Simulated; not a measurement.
# Ge4Pd4Y3, r2SCAN: a self-consistent calculation at fixed positions

Program: an electronic-structure code (development build), plane waves with its own PAW datasets. The cell is a crystal's, with a point defect. It was generated, and needn't be a real material.

## Input

Lengths are in Å, energies in eV and positions fractional. Keys for the starting density, mixing and convergence are left out.

```yaml
crystal:
  lattice:
    - [-0.058987, 6.939178, 0.058149]
    - [4.068851, -0.034879, -0.004072]
    - [2.011743, 3.394627, -6.889358]
  atoms:
    - { symbol: Ge, position: [0.211211, 0.214682, 0.578642] }
    - { symbol: Ge, position: [0.781528, 0.78604, 0.428862] }
    - { symbol: Pd, position: [0.368153, 0.88715, 0.241718] }
    - { symbol: "Y", position: [0.633911, 0.116104, 0.744703] }
    - { symbol: Ge, position: [0.684023, 0.496788, 0.0083] }
    - { symbol: Ge, position: [0.305725, 0.519106, 0.001116] }
    - { symbol: "Y", position: [0.371497, 0.686351, 0.648897] }
    - { symbol: Pd, position: [0.962883, 0.674227, 0.656397] }
    - { symbol: Pd, position: [0.62493, 0.324591, 0.339946] }
    - { symbol: Pd, position: [0.031829, 0.328887, 0.338288] }
    - { symbol: "Y", position: [0.004829, 0.999203, 0.010903] }
kpoints:
  mp_grid: { grid: [3, 5, 3], shift: [0.5, 0.5, 0.5] }
magnetization:
  spin_polarized: false
scf:
  occupations: { method: fermi_dirac }
  lower_state_search: "off"
hamiltonian:
  pseudopotentials: { kind: paw }
  xc: r2scan
basis:
  ecutwfc: 500
```

## Result

- Free energy: -56739.1618 eV per cell, -5158.1056 eV per atom (its zero depends on the PAW datasets)
- Energy extrapolated to zero smearing: -56739.0750 eV per cell
- Valence electrons: 161
- k-points at the start of the run: 23
- Spin: not polarised

Electrons near each atom are the smooth valence density's integral over a sphere (radii in Å: Ge 1.40, Pd 1.40, Y 1.40). The spheres may overlap, only waves up to 11 Å⁻¹ are summed, and the values aren't ionic charges.

| Atom | Electrons |
|---|---|
| Ge 1 | 13.39 |
| Ge 2 | 13.40 |
| Pd 3 | 17.14 |
| Y 4 | 9.04 |
| Ge 5 | 13.16 |
| Ge 6 | 13.31 |
| Y 7 | 9.54 |
| Pd 8 | 17.58 |
| Pd 9 | 17.55 |
| Pd 10 | 17.48 |
| Y 11 | 8.85 |

Long-wave Fourier components of the smooth valence density, as its integral over the cell times exp(-iG·r), in electrons:

| h k l | d, Å | Re | Im |
|---|---|---|---|
| 0 0 1 | 6.916 | -19.6 | -14.7 |
| 1 0 0 | 6.243 | 2.00 | -0.33 |
| 1 0 1 | 6.160 | -10.9 | 4.80 |
| 0 1 1 | 3.905 | -20.1 | 2.20 |
| 0 1 0 | 3.901 | -16.5 | -0.20 |
| 1 0 -1 | 3.870 | -14.9 | -13.1 |
| 1 0 2 | 3.811 | -15.9 | -1.54 |
| 1 -1 0 | 3.536 | 1.10 | -6.81 |
| 1 1 1 | 3.484 | 4.28 | -8.24 |
| 2 0 1 | 3.469 | -7.12 | 2.32 |
| 0 0 2 | 3.458 | 2.11 | 0.99 |
| 1 -1 -1 | 3.161 | -3.14 | -5.08 |
| 1 -1 1 | 3.135 | 3.47 | 11.7 |
| 2 0 0 | 3.122 | -7.01 | -1.27 |

This state isn't known to be the ground state.
